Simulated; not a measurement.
# Au2YSi2, r2SCAN: a self-consistent calculation at fixed positions

Program: an electronic-structure code (development build), plane waves with its own PAW datasets. The cell is a known structure type with other elements put in, at an estimated volume. It was generated, and needn't be a real material.

## Input

Lengths are in Å, energies in eV and positions fractional. Keys for the starting density, mixing and convergence are left out.

```yaml
crystal:
  lattice:
    - [0.0, 4.266147, 0.0]
    - [4.266147, 0.0, 0.0]
    - [2.133073, 2.133073, -5.111536]
  atoms:
    - { symbol: Au, position: [0.75, 0.25, 0.5] }
    - { symbol: Au, position: [0.25, 0.75, 0.5] }
    - { symbol: "Y", position: [0.0, 0.0, 0.0] }
    - { symbol: Si, position: [0.39, 0.39, 0.22] }
    - { symbol: Si, position: [0.61, 0.61, 0.78] }
kpoints:
  mp_grid: { grid: [5, 5, 4], shift: [0.5, 0.5, 0.5] }
magnetization:
  spin_polarized: false
scf:
  occupations: { method: fermi_dirac }
  lower_state_search: "off"
hamiltonian:
  pseudopotentials: { kind: paw }
  xc: r2scan
basis:
  ecutwfc: 500
```

## Result

- Free energy: -31467.8663 eV per cell, -6293.5733 eV per atom (its zero depends on the PAW datasets)
- Energy extrapolated to zero smearing: -31467.8491 eV per cell
- Valence electrons: 57
- k-points at the start of the run: 30
- Spin: not polarised

Electrons near each atom are the smooth valence density's integral over a sphere (radii in Å: Au 1.40, Y 1.40, Si 1.40). The spheres may overlap, only waves up to 11 Å⁻¹ are summed, and the values aren't ionic charges.

| Atom | Electrons |
|---|---|
| Au 1 | 18.06 |
| Au 2 | 18.06 |
| Y 3 | 8.75 |
| Si 4 | 3.63 |
| Si 5 | 3.63 |

Long-wave Fourier components of the smooth valence density, as its integral over the cell times exp(-iG·r), in electrons:

| h k l | d, Å | Re | Im |
|---|---|---|---|
| 0 0 1 | 5.112 | -22.7 | 0.00 |
| 0 1 0 | 3.937 | 3.78 | 0.00 |
| 0 1 1 | 3.937 | 3.78 | 0.00 |
| 1 0 0 | 3.937 | 3.78 | 0.00 |
| 1 0 1 | 3.937 | 3.78 | 0.00 |
| 1 1 1 | 3.017 | -16.3 | 0.00 |
| 1 -1 0 | 3.017 | -16.3 | 0.00 |
| 0 1 2 | 2.663 | 5.05 | 0.00 |
| 0 1 -1 | 2.663 | 5.05 | 0.00 |
| 1 0 2 | 2.663 | 5.05 | 0.00 |
| 1 0 -1 | 2.663 | 5.05 | 0.00 |
| 1 1 0 | 2.598 | 24.9 | 0.00 |
| 1 1 2 | 2.598 | 24.9 | 0.00 |
| 1 -1 1 | 2.598 | 24.9 | 0.00 |

This state isn't known to be the ground state.
